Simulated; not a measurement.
# Li4Ga2SrO6GeTe, r2SCAN: a self-consistent calculation at fixed positions

Program: an electronic-structure code (development build), plane waves with its own PAW datasets. The cell is a stack of two films. It was generated, and needn't be a real material.

## Input

Lengths are in Å, energies in eV and positions fractional. Keys for the starting density, mixing and convergence are left out.

```yaml
crystal:
  lattice:
    - [4.681648, 0.002305, -0.002048]
    - [2.343016, 4.460488, -0.00984]
    - [-0.004258, -0.019265, 9.676607]
  atoms:
    - { symbol: Li, position: [0.942493, 0.88498, 0.122213] }
    - { symbol: Li, position: [0.109155, 0.542197, 0.325829] }
    - { symbol: Ga, position: [0.65481, 0.527009, 0.111739] }
    - { symbol: Ga, position: [0.386139, 0.885392, 0.318211] }
    - { symbol: Li, position: [0.316426, 0.129236, 0.099231] }
    - { symbol: Li, position: [0.814317, 0.166715, 0.322189] }
    - { symbol: Sr, position: [0.931811, 0.06052, 0.670193] }
    - { symbol: O, position: [0.282559, 0.753663, 0.828215] }
    - { symbol: O, position: [0.969844, 0.466417, 0.807368] }
    - { symbol: O, position: [0.559257, 0.109719, 0.831433] }
    - { symbol: O, position: [0.958115, 0.695881, 0.501361] }
    - { symbol: O, position: [0.612631, 0.491784, 0.459487] }
    - { symbol: O, position: [0.242529, 0.082867, 0.466938] }
    - { symbol: Ge, position: [0.509765, 0.838884, 0.921809] }
    - { symbol: Te, position: [0.293236, 0.400106, 0.919688] }
kpoints:
  mp_grid: { grid: [4, 4, 2], shift: [0.0, 0.0, 0.5] }
magnetization:
  spin_polarized: false
scf:
  occupations: { method: methfessel_paxton, width: 0.0394 }
  lower_state_search: "off"
hamiltonian:
  pseudopotentials: { kind: paw }
  xc: r2scan
basis:
  ecutwfc: 500
```

## Result

- Free energy: -26654.6112 eV per cell, -1776.9741 eV per atom (its zero depends on the PAW datasets)
- Energy extrapolated to zero smearing: -26654.6106 eV per cell
- Valence electrons: 114
- k-points at the start of the run: 16
- Spin: not polarised

Electrons near each atom are the smooth valence density's integral over a sphere (radii in Å: Li 1.40, Ga 1.40, Sr 1.40, O 0.95, Ge 1.40, Te 1.40). The spheres may overlap, only waves up to 11 Å⁻¹ are summed, and the values aren't ionic charges.

| Atom | Electrons |
|---|---|
| Li 1 | 2.81 |
| Li 2 | 3.12 |
| Ga 3 | 12.27 |
| Ga 4 | 12.79 |
| Li 5 | 3.73 |
| Li 6 | 3.10 |
| Sr 7 | 8.19 |
| O 8 | 6.05 |
| O 9 | 5.86 |
| O 10 | 6.20 |
| O 11 | 5.39 |
| O 12 | 5.39 |
| O 13 | 5.66 |
| Ge 14 | 15.06 |
| Te 15 | 15.92 |

Long-wave Fourier components of the smooth valence density, as its integral over the cell times exp(-iG·r), in electrons:

| h k l | d, Å | Re | Im |
|---|---|---|---|
| 0 0 1 | 9.677 | 16.7 | 6.62 |
| 0 0 2 | 4.838 | 7.78 | 28.0 |
| 0 1 0 | 4.459 | -1.35 | 10.4 |
| 1 1 0 | 4.147 | -4.98 | -17.0 |
| 1 0 0 | 4.144 | -17.9 | -9.31 |
| 0 1 -1 | 4.056 | -17.1 | -0.36 |
| 0 1 1 | 4.044 | -5.60 | 1.59 |
| 1 1 -1 | 3.815 | 7.76 | 6.19 |
| 1 0 1 | 3.811 | -15.2 | 4.02 |
| 1 1 1 | 3.808 | -24.9 | -2.05 |
| 1 0 -1 | 3.808 | -22.4 | -9.31 |
| 0 1 -2 | 3.285 | -4.14 | -3.54 |
| 0 1 2 | 3.272 | -15.1 | 5.10 |
| 0 0 3 | 3.225 | -12.5 | 2.52 |

This state isn't known to be the ground state.
